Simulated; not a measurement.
# C2NH5, PBE: a self-consistent calculation at fixed positions

Program: an electronic-structure code (development build), plane waves with its own PAW datasets. The system is an isolated atom, molecule or cluster in a periodic box.

## Input

Lengths are in Å, energies in eV and positions fractional. Keys for the starting density, mixing and convergence are left out.

```yaml
crystal:
  lattice:
    - [11.522026, 0.0, 0.0]
    - [0.0, 9.276628, 0.0]
    - [0.0, 0.0, 9.254431]
  atoms:
    - { symbol: C, position: [0.586236165, 0.443303866, 0.48636465] }
    - { symbol: "N", position: [0.492607333, 0.417047034, 0.553620165] }
    - { symbol: C, position: [0.407552149, 0.478724965, 0.517356601] }
    - { symbol: H, position: [0.587514357, 0.567733199, 0.434653337] }
    - { symbol: H, position: [0.673097791, 0.406028556, 0.523286478] }
    - { symbol: H, position: [0.326902209, 0.447868163, 0.592997597] }
    - { symbol: H, position: [0.365713519, 0.464884738, 0.407002403] }
    - { symbol: H, position: [0.412232164, 0.593971444, 0.532883347] }
kpoints:
  mp_grid: { grid: [1, 1, 1], shift: [0.0, 0.0, 0.0] }
magnetization:
  spin_polarized: false
scf:
  occupations: { method: fixed }
  lower_state_search: "off"
hamiltonian:
  pseudopotentials: { kind: paw }
  xc: pbe
basis:
  ecutwfc: 420
```

## Result

- Free energy: -962.6902 eV per cell, -120.3363 eV per atom (its zero depends on the PAW datasets)
- Valence electrons: 18
- k-points at the start of the run: 1
- Spin: not polarised

Electrons near each atom are the smooth valence density's integral over a sphere (radii in Å: C 1.06, N 1.02, H 0.66). The spheres may overlap, only waves up to 11 Å⁻¹ are summed, and the values aren't ionic charges.

| Atom | Electrons |
|---|---|
| C 1 | 4.63 |
| N 2 | 5.89 |
| C 3 | 5.34 |
| H 4 | 0.72 |
| H 5 | 0.84 |
| H 6 | 0.78 |
| H 7 | 0.81 |
| H 8 | 0.89 |

Long-wave Fourier components of the smooth valence density, as its integral over the cell times exp(-iG·r), in electrons:

| h k l | d, Å | Re | Im |
|---|---|---|---|
| 1 0 0 | 11.522 | -14.6 | -1.10 |
| 0 1 0 | 9.277 | -15.6 | -4.40 |
| 0 0 1 | 9.254 | -16.3 | 1.70 |
| 1 1 0 | 7.226 | 13.0 | 4.81 |
| 1 -1 0 | 7.226 | 12.3 | -2.49 |
| 1 0 1 | 7.215 | 14.0 | -0.64 |
| 1 0 -1 | 7.215 | 12.6 | 2.33 |
| 0 1 1 | 6.552 | 15.1 | 2.60 |
| 0 1 -1 | 6.552 | 13.2 | 5.35 |
| 2 0 0 | 5.761 | 7.22 | 1.41 |
| 1 1 1 | 5.695 | -13.4 | -3.03 |
| 1 1 -1 | 5.695 | -10.5 | -5.41 |
| 1 -1 1 | 5.695 | -10.9 | 3.58 |
| 1 -1 -1 | 5.695 | -11.3 | 1.19 |

This state isn't known to be the ground state.
